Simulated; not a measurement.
# Te4Ni6K2, r2SCAN: a self-consistent calculation at fixed positions

Program: an electronic-structure code (development build), plane waves with its own PAW datasets. The cell is a known structure type with other elements put in, at an estimated volume. It was generated, and needn't be a real material.

## Input

Lengths are in Å, energies in eV and positions fractional. Keys for the starting density, mixing and convergence are left out.

```yaml
crystal:
  lattice:
    - [0.0, 4.247649, 0.0]
    - [8.1377, -2.123825, 0.0]
    - [3.19003, 0.0, -7.951472]
  atoms:
    - { symbol: Te, position: [0.5213, 0.0426, 0.7577] }
    - { symbol: Te, position: [0.4787, 0.9574, 0.2423] }
    - { symbol: Ni, position: [0.5843, 0.1686, 0.3976] }
    - { symbol: Ni, position: [0.4157, 0.8314, 0.6024] }
    - { symbol: Te, position: [0.7983, 0.5966, 0.6939] }
    - { symbol: Te, position: [0.2017, 0.4034, 0.3061] }
    - { symbol: K, position: [0.1336, 0.2672, 0.9554] }
    - { symbol: K, position: [0.8664, 0.7328, 0.0446] }
    - { symbol: Ni, position: [0.9304, 0.8608, 0.4136] }
    - { symbol: Ni, position: [0.0696, 0.1392, 0.5864] }
    - { symbol: Ni, position: [0.6959, 0.3918, 0.5289] }
    - { symbol: Ni, position: [0.3041, 0.6082, 0.4711] }
kpoints:
  mp_grid: { grid: [5, 3, 3], shift: [0.0, 0.0, 0.5] }
magnetization:
  spin_polarized: false
scf:
  occupations: { method: methfessel_paxton, width: 0.0233 }
  lower_state_search: "off"
hamiltonian:
  pseudopotentials: { kind: paw }
  xc: r2scan
basis:
  ecutwfc: 500
```

## Result

- Free energy: -66138.7914 eV per cell, -5511.5660 eV per atom (its zero depends on the PAW datasets)
- Energy extrapolated to zero smearing: -66138.7916 eV per cell
- Valence electrons: 190
- k-points at the start of the run: 23
- Spin: not polarised

Electrons near each atom are the smooth valence density's integral over a sphere (radii in Å: Te 1.40, Ni 1.38, K 1.40). The spheres may overlap, only waves up to 11 Å⁻¹ are summed, and the values aren't ionic charges.

| Atom | Electrons |
|---|---|
| Te 1 | 14.25 |
| Te 2 | 14.25 |
| Ni 3 | 17.59 |
| Ni 4 | 17.59 |
| Te 5 | 14.18 |
| Te 6 | 14.18 |
| K 7 | 7.84 |
| K 8 | 7.84 |
| Ni 9 | 17.60 |
| Ni 10 | 17.60 |
| Ni 11 | 17.49 |
| Ni 12 | 17.49 |

Long-wave Fourier components of the smooth valence density, as its integral over the cell times exp(-iG·r), in electrons:

| h k l | d, Å | Re | Im |
|---|---|---|---|
| 0 0 1 | 7.952 | -84.2 | 0.00 |
| 0 1 0 | 7.553 | 14.6 | 0.00 |
| 0 1 1 | 6.909 | -2.04 | 0.00 |
| 0 1 -1 | 4.675 | 4.80 | 0.00 |
| 0 1 2 | 4.226 | -4.06 | 0.00 |
| 1 0 0 | 4.089 | -16.7 | 0.00 |
| 1 -1 0 | 4.089 | -16.7 | 0.00 |
| 0 2 1 | 4.044 | 23.5 | 0.00 |
| 0 0 2 | 3.976 | 20.9 | 0.00 |
| 1 0 1 | 3.795 | 1.54 | 0.00 |
| 1 -1 -1 | 3.795 | 1.54 | 0.00 |
| 0 2 0 | 3.776 | 0.73 | 0.00 |
| 1 0 -1 | 3.496 | 20.2 | 0.00 |
| 1 -1 1 | 3.496 | 20.2 | 0.00 |

This state isn't known to be the ground state.
